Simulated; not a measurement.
# Bi2Ba2S8B2, a composed functional: a self-consistent calculation at fixed positions

Program: an electronic-structure code (development build), plane waves with its own PAW datasets. The cell is strained, with displaced atoms. It was generated, and needn't be a real material.

## Input

Lengths are in Å, energies in eV and positions fractional. Keys for the starting density, mixing and convergence are left out.

```yaml
crystal:
  lattice:
    - [-0.069573, 6.161999, -0.017006]
    - [7.282442, -3.164484, -0.091072]
    - [1.56879, 0.003224, -7.051757]
  atoms:
    - { symbol: Bi, position: [0.44667, 0.899302, 0.253511] }
    - { symbol: Bi, position: [0.547497, 0.089394, 0.734107] }
    - { symbol: Ba, position: [0.80889, 0.623972, 0.690925] }
    - { symbol: Ba, position: [0.187568, 0.355049, 0.305018] }
    - { symbol: S, position: [0.352264, 0.68493, 0.543729] }
    - { symbol: S, position: [0.652103, 0.309156, 0.456297] }
    - { symbol: S, position: [0.987067, 0.930163, 0.307517] }
    - { symbol: S, position: [0.029982, 0.071393, 0.684697] }
    - { symbol: S, position: [0.619268, 0.726085, 0.059448] }
    - { symbol: S, position: [0.878639, 0.287262, 0.947508] }
    - { symbol: S, position: [0.393098, 0.270876, 0.940217] }
    - { symbol: S, position: [0.12125, 0.722712, 0.063003] }
    - { symbol: B, position: [0.899328, 0.788497, 0.144402] }
    - { symbol: B, position: [0.086779, 0.213298, 0.847445] }
kpoints:
  mp_grid: { grid: [3, 3, 3], shift: [0.0, 0.5, 0.5] }
magnetization:
  spin_polarized: false
scf:
  occupations: { method: fermi_dirac }
  lower_state_search: "off"
hamiltonian:
  pseudopotentials: { kind: paw }
  xc: { exchange: r2scan, correlation: pbe }
basis:
  ecutwfc: 500
```

## Result

- Free energy: -44321.2186 eV per cell, -3165.8013 eV per atom (its zero depends on the PAW datasets)
- Energy extrapolated to zero smearing: -44321.2186 eV per cell
- Valence electrons: 104
- k-points at the start of the run: 14
- Spin: not polarised

Electrons near each atom are the smooth valence density's integral over a sphere (radii in Å: Bi 1.40, Ba 1.40, S 1.32, B 1.15). The spheres may overlap, only waves up to 11 Å⁻¹ are summed, and the values aren't ionic charges.

| Atom | Electrons |
|---|---|
| Bi 1 | 12.86 |
| Bi 2 | 12.82 |
| Ba 3 | 7.36 |
| Ba 4 | 7.36 |
| S 5 | 5.49 |
| S 6 | 5.54 |
| S 7 | 5.68 |
| S 8 | 5.66 |
| S 9 | 5.68 |
| S 10 | 5.58 |
| S 11 | 5.53 |
| S 12 | 5.66 |
| B 13 | 3.60 |
| B 14 | 3.31 |

Long-wave Fourier components of the smooth valence density, as the integral over the cell of the density times exp(-iG·r), in electrons:

| h k l | d, Å | Re | Im |
|---|---|---|---|
| 0 1 0 | 7.052 | 14.1 | -0.01 |
| 0 0 1 | 7.029 | 1.33 | -0.47 |
| 1 -1 0 | 5.695 | -10.1 | -0.66 |
| 0 1 1 | 5.676 | 15.5 | 0.36 |
| 1 0 0 | 5.597 | -10.3 | -0.34 |
| 1 -1 -1 | 4.627 | -7.79 | 0.48 |
| 1 0 1 | 4.602 | -9.25 | -0.38 |
| 0 1 -1 | 4.488 | -14.4 | 0.97 |
| 1 -1 1 | 4.247 | 10.8 | -0.54 |
| 1 0 -1 | 4.185 | 14.4 | 0.67 |
| 1 -2 0 | 3.780 | -9.55 | 0.69 |
| 1 1 0 | 3.696 | -8.70 | -1.61 |
| 1 -2 -1 | 3.615 | -9.82 | -0.12 |
| 1 1 1 | 3.553 | -11.0 | -0.89 |

This state isn't known to be the ground state.
